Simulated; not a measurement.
# Co2CrIn, r2SCAN +U: a self-consistent calculation at fixed positions

Program: an electronic-structure code (development build), plane waves with its own PAW datasets. The cell is a known structure type with other elements put in, at an estimated volume. It was generated, and needn't be a real material.

## Input

Lengths are in Å, energies in eV and positions fractional. Keys for the starting density, mixing and convergence are left out.

```yaml
crystal:
  lattice:
    - [0.0, 3.028041, 3.028041]
    - [3.028041, 0.0, 3.028041]
    - [3.028041, 3.028041, 0.0]
  atoms:
    - { symbol: Co, position: [0.25, 0.25, 0.25] }
    - { symbol: Co, position: [0.75, 0.75, 0.75] }
    - { symbol: Cr, position: [0.0, 0.0, 0.0] }
    - { symbol: In, position: [0.5, 0.5, 0.5] }
kpoints:
  mp_grid: { grid: [5, 5, 5], shift: [0.0, 0.0, 0.0] }
magnetization:
  spin_polarized: false
scf:
  occupations: { method: fermi_dirac }
  lower_state_search: "off"
hamiltonian:
  pseudopotentials: { kind: paw }
  xc: r2scan
  hubbard:
    projectors: all-electron-ortho-atomic
    sites: [{ species: Co, l: d, u: 3.32, j: 0.77 }]
basis:
  ecutwfc: 500
```

## Result

- Free energy: -19251.2169 eV per cell, -4812.8042 eV per atom (its zero depends on the PAW datasets)
- Energy extrapolated to zero smearing: -19251.0553 eV per cell
- Valence electrons: 61
- k-points at the start of the run: 10
- Spin: not polarised

Electrons near each atom are the smooth valence density's integral over a sphere (radii in Å: Co 1.39, Cr 1.40, In 1.40). The spheres may overlap, only waves up to 11 Å⁻¹ are summed, and the values aren't ionic charges.

| Atom | Electrons |
|---|---|
| Co 1 | 16.77 |
| Co 2 | 16.77 |
| Cr 3 | 13.32 |
| In 4 | 11.86 |

Eigenvalues of the Hubbard occupation matrices (for one spin):

- Co 1 3d: 0.78 0.78 0.82 0.82 0.82
- Co 2 3d: 0.78 0.78 0.82 0.82 0.82

Long-wave Fourier components of the smooth valence density, as its integral over the cell times exp(-iG·r), in electrons:

| h k l | d, Å | Re | Im |
|---|---|---|---|
| 0 1 0 | 3.497 | 1.69 | 0.00 |
| 1 0 0 | 3.497 | 1.69 | 0.00 |
| 0 0 1 | 3.497 | 1.69 | 0.00 |
| 1 1 1 | 3.497 | 1.69 | 0.00 |
| 0 1 1 | 3.028 | -8.46 | 0.00 |
| 1 0 1 | 3.028 | -8.46 | 0.00 |
| 1 1 0 | 3.028 | -8.46 | 0.00 |
| 0 1 -1 | 2.141 | 32.5 | 0.00 |
| 1 0 -1 | 2.141 | 32.5 | 0.00 |
| 1 1 2 | 2.141 | 32.5 | 0.00 |
| 1 2 1 | 2.141 | 32.5 | 0.00 |
| 1 -1 0 | 2.141 | 32.5 | 0.00 |
| 2 1 1 | 2.141 | 32.5 | 0.00 |
| 0 2 1 | 1.826 | 1.73 | 0.00 |

This state isn't known to be the ground state.
